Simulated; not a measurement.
# Mn2, a composed functional: a self-consistent calculation at fixed positions

Program: an electronic-structure code (development build), plane waves with its own PAW datasets. The system is an isolated atom, molecule or cluster in a periodic box.

## Input

Lengths are in Å, energies in eV and positions fractional. Keys for the starting density, mixing and convergence are left out.

```yaml
crystal:
  lattice:
    - [13.691553, 0.0, 0.0]
    - [0.0, 9.988783, 0.0]
    - [0.0, 0.0, 11.2672]
  atoms:
    - { symbol: Mn, position: [0.082896, 0.359044, 0.622909] }
    - { symbol: Mn, position: [0.262274, 0.514832, 0.654984] }
kpoints:
  mp_grid: { grid: [1, 1, 1], shift: [0.0, 0.0, 0.0] }
magnetization:
  spin_polarized: false
scf:
  occupations: { method: fermi_dirac }
  lower_state_search: "off"
hamiltonian:
  pseudopotentials: { kind: paw }
  xc: { exchange: { pbe: 0.18, slater: 0.82 }, correlation: pbesol }
basis:
  ecutwfc: 420
```

## Result

- Free energy: -7651.2193 eV per cell, -3825.6096 eV per atom (its zero depends on the PAW datasets)
- Energy extrapolated to zero smearing: -7650.7449 eV per cell
- Valence electrons: 30
- k-points at the start of the run: 1
- Spin: not polarised

Electrons near each atom are the smooth valence density's integral over a sphere (radii in Å: Mn 1.40). The spheres may overlap, only waves up to 11 Å⁻¹ are summed, and the values aren't ionic charges.

| Atom | Electrons |
|---|---|
| Mn 1 | 13.76 |
| Mn 2 | 13.76 |

Long-wave Fourier components of the smooth valence density, as its integral over the cell times exp(-iG·r), in electrons:

| h k l | d, Å | Re | Im |
|---|---|---|---|
| 1 0 0 | 13.692 | 11.6 | -22.0 |
| 0 0 1 | 11.267 | -18.5 | 22.1 |
| 0 1 0 | 9.989 | -23.5 | -9.82 |
| 1 0 1 | 8.700 | 8.48 | 20.8 |
| 1 0 -1 | 8.700 | -24.9 | 5.34 |
| 1 1 0 | 8.069 | -11.0 | 9.07 |
| 1 -1 0 | 8.069 | -2.52 | 27.9 |
| 0 1 1 | 7.474 | 20.6 | -10.7 |
| 0 1 -1 | 7.474 | 7.66 | 24.6 |
| 2 0 0 | 6.846 | -6.84 | -10.0 |
| 1 1 1 | 6.561 | 0.11 | -11.4 |
| 1 1 -1 | 6.561 | 15.8 | 2.95 |
| 1 -1 1 | 6.561 | -18.9 | -19.0 |
| 1 -1 -1 | 6.561 | 22.3 | -15.5 |

This state isn't known to be the ground state.
